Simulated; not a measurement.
# Pr2Fe4, PBE: a self-consistent calculation at fixed positions

Program: an electronic-structure code (development build), plane waves with its own PAW datasets. The cell matches entry 1523021 of the Crystallography Open Database, at 1.039 times its volume per atom.

## Input

Lengths are in Å, energies in eV and positions fractional. Keys for the starting density, mixing and convergence are left out.

```yaml
crystal:
  lattice:
    - [0.0, 3.904325, 3.904325]
    - [3.904325, 0.0, 3.904325]
    - [3.904325, 3.904325, 0.0]
  atoms:
    - { symbol: Pr, position: [0.0, 0.0, 0.0] }
    - { symbol: Pr, position: [0.25, 0.25, 0.25] }
    - { symbol: Fe, position: [0.625, 0.625, 0.625] }
    - { symbol: Fe, position: [0.125, 0.625, 0.625] }
    - { symbol: Fe, position: [0.625, 0.625, 0.125] }
    - { symbol: Fe, position: [0.625, 0.125, 0.625] }
kpoints:
  mp_grid: { grid: [4, 4, 4], shift: [0.0, 0.0, 0.0] }
magnetization:
  spin_polarized: false
scf:
  occupations: { method: fermi_dirac }
  lower_state_search: "off"
hamiltonian:
  pseudopotentials: { kind: paw }
  xc: pbe
basis:
  ecutwfc: 420
```

## Result

- Free energy: -31787.6246 eV per cell, -5297.9374 eV per atom (its zero depends on the PAW datasets)
- Energy extrapolated to zero smearing: -31787.1252 eV per cell
- Valence electrons: 90
- k-points at the start of the run: 8
- Spin: not polarised

Electrons near each atom are the smooth valence density's integral over a sphere (radii in Å: Pr 1.40, Fe 1.40). The spheres may overlap, only waves up to 11 Å⁻¹ are summed, and the values aren't ionic charges.

| Atom | Electrons |
|---|---|
| Pr 1 | 10.43 |
| Pr 2 | 10.43 |
| Fe 3 | 15.37 |
| Fe 4 | 15.37 |
| Fe 5 | 15.37 |
| Fe 6 | 15.37 |

Long-wave Fourier components of the smooth valence density, as its integral over the cell times exp(-iG·r), in electrons:

| h k l | d, Å | Re | Im |
|---|---|---|---|
| 1 1 1 | 4.508 | -10.7 | -10.7 |
| 0 0 1 | 4.508 | -10.7 | 10.7 |
| 0 1 0 | 4.508 | -10.7 | 10.7 |
| 1 0 0 | 4.508 | -10.7 | 10.7 |
| 1 1 2 | 2.761 | 9.71 | 0.00 |
| 1 2 1 | 2.761 | 9.71 | 0.00 |
| 1 -1 0 | 2.761 | 9.71 | 0.00 |
| 2 1 1 | 2.761 | 9.71 | 0.00 |
| 0 1 -1 | 2.761 | 9.71 | 0.00 |
| 1 0 -1 | 2.761 | 9.71 | 0.00 |
| 0 2 1 | 2.354 | 17.3 | 17.3 |
| 1 2 2 | 2.354 | 17.3 | -17.3 |
| 2 0 1 | 2.354 | 17.3 | 17.3 |
| 2 1 2 | 2.354 | 17.3 | -17.3 |

This state isn't known to be the ground state.
